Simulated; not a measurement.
# Np2Ir4, PBE: a self-consistent calculation at fixed positions

Program: an electronic-structure code (development build), plane waves with its own PAW datasets. The cell matches entry 1523574 of the Crystallography Open Database, at 1.033 times its volume per atom.

## Input

Lengths are in Å, energies in eV and positions fractional. Keys for the starting density, mixing and convergence are left out.

```yaml
crystal:
  lattice:
    - [0.0, 3.782755, 3.782755]
    - [3.782755, 0.0, 3.782755]
    - [3.782755, 3.782755, 0.0]
  atoms:
    - { symbol: Np, position: [0.0, 0.0, 0.0] }
    - { symbol: Np, position: [0.25, 0.25, 0.25] }
    - { symbol: Ir, position: [0.625, 0.625, 0.625] }
    - { symbol: Ir, position: [0.125, 0.625, 0.625] }
    - { symbol: Ir, position: [0.625, 0.625, 0.125] }
    - { symbol: Ir, position: [0.625, 0.125, 0.625] }
kpoints:
  mp_grid: { grid: [4, 4, 4], shift: [0.0, 0.0, 0.0] }
magnetization:
  spin_polarized: false
scf:
  occupations: { method: fermi_dirac }
  lower_state_search: "off"
hamiltonian:
  pseudopotentials: { kind: paw }
  xc: pbe
basis:
  ecutwfc: 420
```

## Result

- Free energy: -76872.3632 eV per cell, -12812.0605 eV per atom (its zero depends on the PAW datasets)
- Energy extrapolated to zero smearing: -76872.0624 eV per cell
- Valence electrons: 98
- k-points at the start of the run: 8
- Spin: not polarised

Electrons near each atom are the smooth valence density's integral over a sphere (radii in Å: Np 1.40, Ir 1.40). The spheres may overlap, only waves up to 11 Å⁻¹ are summed, and the values aren't ionic charges.

| Atom | Electrons |
|---|---|
| Np 1 | 12.11 |
| Np 2 | 12.11 |
| Ir 3 | 16.15 |
| Ir 4 | 16.15 |
| Ir 5 | 16.15 |
| Ir 6 | 16.15 |

Long-wave Fourier components of the smooth valence density, as the integral over the cell of the density times exp(-iG·r), in electrons:

| h k l | d, Å | Re | Im |
|---|---|---|---|
| 0 0 1 | 4.368 | -8.64 | 8.64 |
| 0 1 0 | 4.368 | -8.64 | 8.64 |
| 1 0 0 | 4.368 | -8.64 | 8.64 |
| 1 1 1 | 4.368 | -8.64 | -8.64 |
| 0 1 -1 | 2.675 | 10.6 | 0.00 |
| 1 0 -1 | 2.675 | 10.6 | 0.00 |
| 1 1 2 | 2.675 | 10.6 | 0.00 |
| 1 -1 0 | 2.675 | 10.6 | 0.00 |
| 1 2 1 | 2.675 | 10.6 | 0.00 |
| 2 1 1 | 2.675 | 10.6 | 0.00 |
| 0 1 2 | 2.281 | 13.9 | 13.9 |
| 0 2 1 | 2.281 | 13.9 | 13.9 |
| 1 0 2 | 2.281 | 13.9 | 13.9 |
| 1 1 -1 | 2.281 | 13.9 | -13.9 |

This state isn't known to be the ground state.
